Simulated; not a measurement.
# Y2B4, PBE: a self-consistent calculation at fixed positions

Program: an electronic-structure code (development build), plane waves with its own PAW datasets. The cell is strained, with displaced atoms. It was generated, and needn't be a real material.

## Input

Lengths are in Å, energies in eV and positions fractional. Keys for the starting density, mixing and convergence are left out.

```yaml
crystal:
  lattice:
    - [1.679047, 2.869935, -3.77339]
    - [-1.649127, 2.863288, 0.007906]
    - [1.716466, 2.912794, 3.821346]
  atoms:
    - { symbol: "Y", position: [0.989135, 0.006944, 0.007576] }
    - { symbol: "Y", position: [0.503027, 0.997027, 0.504028] }
    - { symbol: B, position: [0.409236, 0.342949, 0.915341] }
    - { symbol: B, position: [0.9357, 0.318331, 0.44134] }
    - { symbol: B, position: [0.076916, 0.672426, 0.586967] }
    - { symbol: B, position: [0.575949, 0.681803, 0.067558] }
kpoints:
  mp_grid: { grid: [4, 6, 4], shift: [0.5, 0.5, 0.5] }
magnetization:
  spin_polarized: false
scf:
  occupations: { method: fermi_dirac }
  lower_state_search: "off"
hamiltonian:
  pseudopotentials: { kind: paw }
  xc: pbe
basis:
  ecutwfc: 420
```

## Result

- Free energy: -8324.3551 eV per cell, -1387.3925 eV per atom (its zero depends on the PAW datasets)
- Energy extrapolated to zero smearing: -8324.3283 eV per cell
- Valence electrons: 34
- k-points at the start of the run: 48
- Spin: not polarised

Electrons near each atom are the smooth valence density's integral over a sphere (radii in Å: Y 1.40, B 1.15). The spheres may overlap, only waves up to 11 Å⁻¹ are summed, and the values aren't ionic charges.

| Atom | Electrons |
|---|---|
| Y 1 | 9.14 |
| Y 2 | 9.13 |
| B 3 | 2.94 |
| B 4 | 2.93 |
| B 5 | 3.00 |
| B 6 | 2.88 |

Long-wave Fourier components of the smooth valence density, as its integral over the cell times exp(-iG·r), in electrons:

| h k l | d, Å | Re | Im |
|---|---|---|---|
| 0 0 1 | 4.655 | -0.03 | 0.40 |
| 1 0 0 | 4.593 | 0.15 | 0.35 |
| 1 0 -1 | 3.797 | 5.87 | 0.68 |
| 0 1 1 | 3.035 | -0.11 | -0.45 |
| 1 1 0 | 3.025 | -0.11 | 0.14 |
| 1 0 1 | 2.914 | 7.04 | -0.05 |
| 1 1 1 | 2.877 | 7.64 | -0.16 |
| 0 1 0 | 2.872 | 7.56 | -0.06 |
| 1 0 -2 | 2.334 | -0.07 | 0.82 |
| 0 0 2 | 2.328 | 9.44 | -0.62 |
| 2 0 -1 | 2.310 | -0.18 | 0.78 |
| 0 1 2 | 2.305 | 8.73 | -0.70 |
| 2 0 0 | 2.296 | 9.08 | 0.34 |
| 1 1 -1 | 2.293 | 8.71 | 0.34 |

This state isn't known to be the ground state.
